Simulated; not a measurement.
# Ni5Ce, PBE with spin-orbit coupling: a self-consistent calculation at fixed positions

Program: an electronic-structure code (development build), plane waves with its own PAW datasets. The cell is a known structure type with other elements put in, at an estimated volume. It was generated, and needn't be a real material.

## Input

Lengths are in Å, energies in eV and positions fractional. Keys for the starting density, mixing and convergence are left out.

```yaml
crystal:
  lattice:
    - [2.469047, 4.276511, 0.0]
    - [-2.469047, 4.276511, 0.0]
    - [0.0, 0.0, 3.940497]
  atoms:
    - { symbol: Ni, position: [0.3333, 0.3334, 0.0], spin: 2, spin_axis: [0.0, 0.0, 1.0] }
    - { symbol: Ni, position: [0.6666, 0.6667, 0.0], spin: 2, spin_axis: [0.0, 0.0, 1.0] }
    - { symbol: Ni, position: [0.5, 0.5, 0.5], spin: 2, spin_axis: [0.0, 0.0, 1.0] }
    - { symbol: Ni, position: [0.5, 0.0, 0.5], spin: 2, spin_axis: [0.0, 0.0, 1.0] }
    - { symbol: Ni, position: [0.0, 0.5, 0.5], spin: 2, spin_axis: [0.0, 0.0, 1.0] }
    - { symbol: Ce, position: [0.0, 0.0, 0.0], spin: 1, spin_axis: [0.0, 0.0, 1.0] }
kpoints:
  mp_grid: { grid: [4, 4, 5], shift: [0.0, 0.0, 0.0] }
magnetization:
  noncollinear: true
  spin_orbit: true
scf:
  occupations: { method: fermi_dirac, width: 0.1248 }
hamiltonian:
  pseudopotentials: { kind: paw_fr }
  xc: pbe
basis:
  ecutwfc: 420
```

## Result

- Free energy: -35783.9232 eV per cell, -5963.9872 eV per atom (its zero depends on the PAW datasets)
- Energy extrapolated to zero smearing: -35783.7095 eV per cell
- Valence electrons: 102
- k-points at the start of the run: 30
- Spin: spinor wavefunctions, with every site's spin moment under 0.01 μB

Electrons near each atom are the smooth valence density's integral over a sphere (radii in Å: Ni 1.38, Ce 1.40). The spheres may overlap, only waves up to 11 Å⁻¹ are summed, and the values aren't ionic charges.

| Atom | Electrons |
|---|---|
| Ni 1 | 17.94 |
| Ni 2 | 17.94 |
| Ni 3 | 17.91 |
| Ni 4 | 17.90 |
| Ni 5 | 17.90 |
| Ce 6 | 9.37 |

Long-wave Fourier components of the smooth valence density, as its integral over the cell times exp(-iG·r), in electrons:

| h k l | d, Å | Re | Im |
|---|---|---|---|
| 0 1 0 | 4.277 | -23.9 | 0.00 |
| 1 0 0 | 4.277 | -23.9 | 0.00 |
| 1 1 0 | 4.277 | -23.9 | 0.00 |
| 0 0 1 | 3.941 | -8.44 | 0.00 |
| 0 1 1 | 2.898 | 4.28 | 0.00 |
| 0 1 -1 | 2.898 | 4.28 | 0.00 |
| 1 0 1 | 2.898 | 4.28 | 0.00 |
| 1 0 -1 | 2.898 | 4.28 | 0.00 |
| 1 1 1 | 2.898 | 4.29 | 0.00 |
| 1 1 -1 | 2.898 | 4.29 | 0.00 |
| 1 -1 0 | 2.469 | 15.1 | 0.02 |
| 1 2 0 | 2.469 | 15.1 | -0.01 |
| 2 1 0 | 2.469 | 15.1 | 0.01 |
| 0 2 0 | 2.138 | 23.9 | 0.01 |

This state isn't known to be the ground state. An open f shell has many self-consistent states, and a run often ends in a higher one.
